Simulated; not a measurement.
# CeHg2, PBE +U: a self-consistent calculation at fixed positions

Program: an electronic-structure code (development build), plane waves with its own PAW datasets. The cell is strained, with displaced atoms. It was generated, and needn't be a real material.

## Input

Lengths are in Å, energies in eV and positions fractional. Keys for the starting density, mixing and convergence are left out.

```yaml
crystal:
  lattice:
    - [4.957958, 0.048902, 0.054519]
    - [-2.436628, 4.367319, -0.077188]
    - [0.039053, -0.041297, 3.526843]
  atoms:
    - { symbol: Ce, position: [0.993329, 0.982454, 0.006542] }
    - { symbol: Hg, position: [0.349226, 0.698913, 0.485721] }
    - { symbol: Hg, position: [0.651159, 0.320132, 0.497854] }
kpoints:
  mp_grid: { grid: [4, 4, 5], shift: [0.5, 0.5, 0.0] }
magnetization:
  spin_polarized: true
scf:
  occupations: { method: fermi_dirac, width: 0.0328 }
hamiltonian:
  pseudopotentials: { kind: paw }
  xc: pbe
  hubbard:
    projectors: all-electron-ortho-atomic
    sites: [{ species: Ce, l: f, u_eff: 6.12 }]
basis:
  ecutwfc: 420
```

## Result

- Free energy: -34202.9153 eV per cell, -11400.9718 eV per atom (its zero depends on the PAW datasets)
- Energy extrapolated to zero smearing: -34202.9121 eV per cell
- Valence electrons: 52
- k-points at the start of the run: 40
- Spin: collinear
- Total spin moment of the cell: about 1.1 μB

Electrons near each atom are the smooth valence density's integral over a sphere (radii in Å: Ce 1.40, Hg 1.40). The spheres may overlap, only waves up to 11 Å⁻¹ are summed, and the values aren't ionic charges. The spin moments are the program's own, from other spheres that don't overlap.

| Atom | Electrons | Spin moment, μB |
|---|---|---|
| Ce 1 | 9.28 | 1.02 |
| Hg 2 | 18.68 | 0.00 |
| Hg 3 | 18.68 | 0.00 |

Eigenvalues of the Hubbard occupation matrices (spin up; spin down):

- Ce 1 4f: 0.00 0.00 0.00 0.01 0.01 0.01 0.99; 0.00 0.00 0.00 0.00 0.01 0.01 0.01

Long-wave Fourier components of the smooth valence density, as its integral over the cell times exp(-iG·r), in electrons:

| h k l | d, Å | Re | Im |
|---|---|---|---|
| 0 1 0 | 4.390 | -4.48 | 1.53 |
| 1 0 0 | 4.353 | -11.1 | 0.33 |
| 1 -1 0 | 4.280 | -9.68 | -1.49 |
| 0 0 1 | 3.526 | -22.4 | -1.69 |
| 0 1 -1 | 2.781 | 11.7 | -0.29 |
| 1 -1 1 | 2.763 | 17.0 | 1.04 |
| 1 0 1 | 2.751 | 16.5 | 0.63 |
| 1 0 -1 | 2.729 | 17.8 | -0.44 |
| 0 1 1 | 2.718 | 13.0 | 0.17 |
| 1 -1 -1 | 2.681 | 15.0 | -0.01 |
| 1 1 0 | 2.542 | 23.8 | -0.76 |
| 1 -2 0 | 2.498 | 23.4 | 1.85 |
| 2 -1 0 | 2.478 | 23.6 | 1.10 |
| 0 2 0 | 2.195 | -10.5 | 2.04 |

This state isn't known to be the ground state. An open f shell has many self-consistent states, and a run often ends in a higher one.
